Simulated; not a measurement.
# Ba2Cd2B2F2, PBE: a self-consistent calculation at fixed positions

Program: an electronic-structure code (development build), plane waves with its own PAW datasets. The cell is a known structure type with other elements put in, then strained and with its atoms displaced. It was generated, and needn't be a real material.

## Input

Lengths are in Å, energies in eV and positions fractional. Keys for the starting density, mixing and convergence are left out.

```yaml
crystal:
  lattice:
    - [4.106733, -0.089397, -0.058561]
    - [-0.089397, 4.243241, -0.029289]
    - [-0.124559, -0.062298, 9.059691]
  atoms:
    - { symbol: Ba, position: [0.205547, 0.251329, 0.355702] }
    - { symbol: Ba, position: [0.780333, 0.749826, 0.631085] }
    - { symbol: Cd, position: [0.297485, 0.85012, 0.017984] }
    - { symbol: Cd, position: [0.782061, 0.262673, 0.01555] }
    - { symbol: B, position: [0.234457, 0.214915, 0.826037] }
    - { symbol: B, position: [0.741338, 0.812364, 0.178738] }
    - { symbol: F, position: [0.267325, 0.762102, 0.490341] }
    - { symbol: F, position: [0.810368, 0.191137, 0.499649] }
kpoints:
  mp_grid: { grid: [5, 4, 2], shift: [0.5, 0.0, 0.5] }
magnetization:
  spin_polarized: false
scf:
  occupations: { method: gaussian, width: 0.0579 }
  lower_state_search: "off"
hamiltonian:
  pseudopotentials: { kind: paw }
  xc: pbe
basis:
  ecutwfc: 420
```

## Result

- Free energy: -30336.0808 eV per cell, -3792.0101 eV per atom (its zero depends on the PAW datasets)
- Energy extrapolated to zero smearing: -30336.0764 eV per cell
- Valence electrons: 80
- k-points at the start of the run: 20
- Spin: not polarised

Electrons near each atom are the smooth valence density's integral over a sphere (radii in Å: Ba 1.40, Cd 1.40, B 1.15, F 0.96). The spheres may overlap, only waves up to 11 Å⁻¹ are summed, and the values aren't ionic charges.

| Atom | Electrons |
|---|---|
| Ba 1 | 7.59 |
| Ba 2 | 7.52 |
| Cd 3 | 18.93 |
| Cd 4 | 18.85 |
| B 5 | 2.25 |
| B 6 | 2.36 |
| F 7 | 6.78 |
| F 8 | 6.83 |

Long-wave Fourier components of the smooth valence density, as its integral over the cell times exp(-iG·r), in electrons:

| h k l | d, Å | Re | Im |
|---|---|---|---|
| 0 0 1 | 9.056 | 15.4 | -4.95 |
| 0 0 2 | 4.528 | 40.2 | -6.19 |
| 0 1 0 | 4.240 | 12.1 | -2.71 |
| 1 0 0 | 4.103 | 2.75 | 0.06 |
| 0 1 -1 | 3.862 | 9.85 | -2.48 |
| 0 1 1 | 3.818 | 1.54 | -4.92 |
| 1 0 -1 | 3.778 | 0.10 | 0.31 |
| 1 0 1 | 3.698 | -8.79 | 0.52 |
| 0 1 -2 | 3.118 | 0.22 | 0.02 |
| 1 0 -2 | 3.084 | -9.58 | -0.21 |
| 0 1 2 | 3.072 | 17.1 | -3.40 |
| 0 0 3 | 3.019 | 18.0 | -8.55 |
| 1 -1 0 | 3.014 | -26.4 | 1.93 |
| 1 0 2 | 2.998 | 8.91 | 1.29 |

This state isn't known to be the ground state.
